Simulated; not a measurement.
# B2Os3Lu, a composed functional: a self-consistent calculation at fixed positions

Program: an electronic-structure code (development build), plane waves with its own PAW datasets. The cell is strained, with displaced atoms. It was generated, and needn't be a real material.

## Input

Lengths are in Å, energies in eV and positions fractional. Keys for the starting density, mixing and convergence are left out.

```yaml
crystal:
  lattice:
    - [5.576294, -0.037397, 0.026657]
    - [-2.820534, 4.93819, 0.094765]
    - [0.014973, 0.070107, 2.978283]
  atoms:
    - { symbol: B, position: [0.323616, 0.664486, 0.961518] }
    - { symbol: B, position: [0.648135, 0.322419, 0.98677] }
    - { symbol: Os, position: [0.530984, 0.015836, 0.518312] }
    - { symbol: Os, position: [0.514401, 0.511591, 0.529723] }
    - { symbol: Os, position: [0.004997, 0.506567, 0.527372] }
    - { symbol: Lu, position: [0.00946, 0.027704, 0.986361] }
kpoints:
  mp_grid: { grid: [2, 2, 4], shift: [0, 0, 0] }
magnetization:
  spin_polarized: false
scf:
  occupations: { method: fermi_dirac }
hamiltonian:
  pseudopotentials: { kind: paw }
  xc: { exchange: pbe, correlation: pbe, exx: { coeff: 0.207 } }
basis:
  ecutwfc: 420
```

## Result

The hybrid ran on the mesh above. Its free energy and density were then corrected to a 4×4×6 mesh, by adding the change that a PBE run showed between the two meshes.

- Free energy: -49194.3405 eV per cell, -8199.0567 eV per atom (its zero depends on the PAW datasets)
- Valence electrons: 79
- k-points at the start of the run: 12
- Spin: not polarised

Electrons near each atom are the smooth valence density's integral over a sphere (radii in Å: B 1.15, Os 1.40, Lu 1.40). The spheres may overlap, only waves up to 11 Å⁻¹ are summed, and the values aren't ionic charges.

| Atom | Electrons |
|---|---|
| B 1 | 3.33 |
| B 2 | 3.40 |
| Os 3 | 15.19 |
| Os 4 | 15.17 |
| Os 5 | 15.20 |
| Lu 6 | 22.89 |

Long-wave Fourier components of the smooth valence density, as its integral over the cell times exp(-iG·r), in electrons:

| h k l | d, Å | Re | Im |
|---|---|---|---|
| 0 1 0 | 4.915 | 5.95 | -3.59 |
| 1 -1 0 | 4.878 | 6.10 | 3.20 |
| 1 0 0 | 4.822 | 6.35 | 1.75 |
| 0 0 1 | 2.976 | -6.93 | 6.27 |
| 1 -2 0 | 2.842 | 9.67 | 4.67 |
| 1 1 0 | 2.808 | 10.1 | -1.72 |
| 2 -1 0 | 2.788 | 9.94 | 0.01 |
| 0 1 1 | 2.599 | 21.9 | -3.63 |
| 1 0 1 | 2.568 | 21.7 | -2.73 |
| 1 -1 -1 | 2.556 | 22.1 | 0.81 |
| 1 -1 1 | 2.525 | 21.2 | 1.52 |
| 1 0 -1 | 2.498 | 21.2 | -2.98 |
| 0 1 -1 | 2.496 | 21.0 | -2.07 |
| 0 2 0 | 2.458 | 34.1 | -8.25 |

This state isn't known to be the ground state.
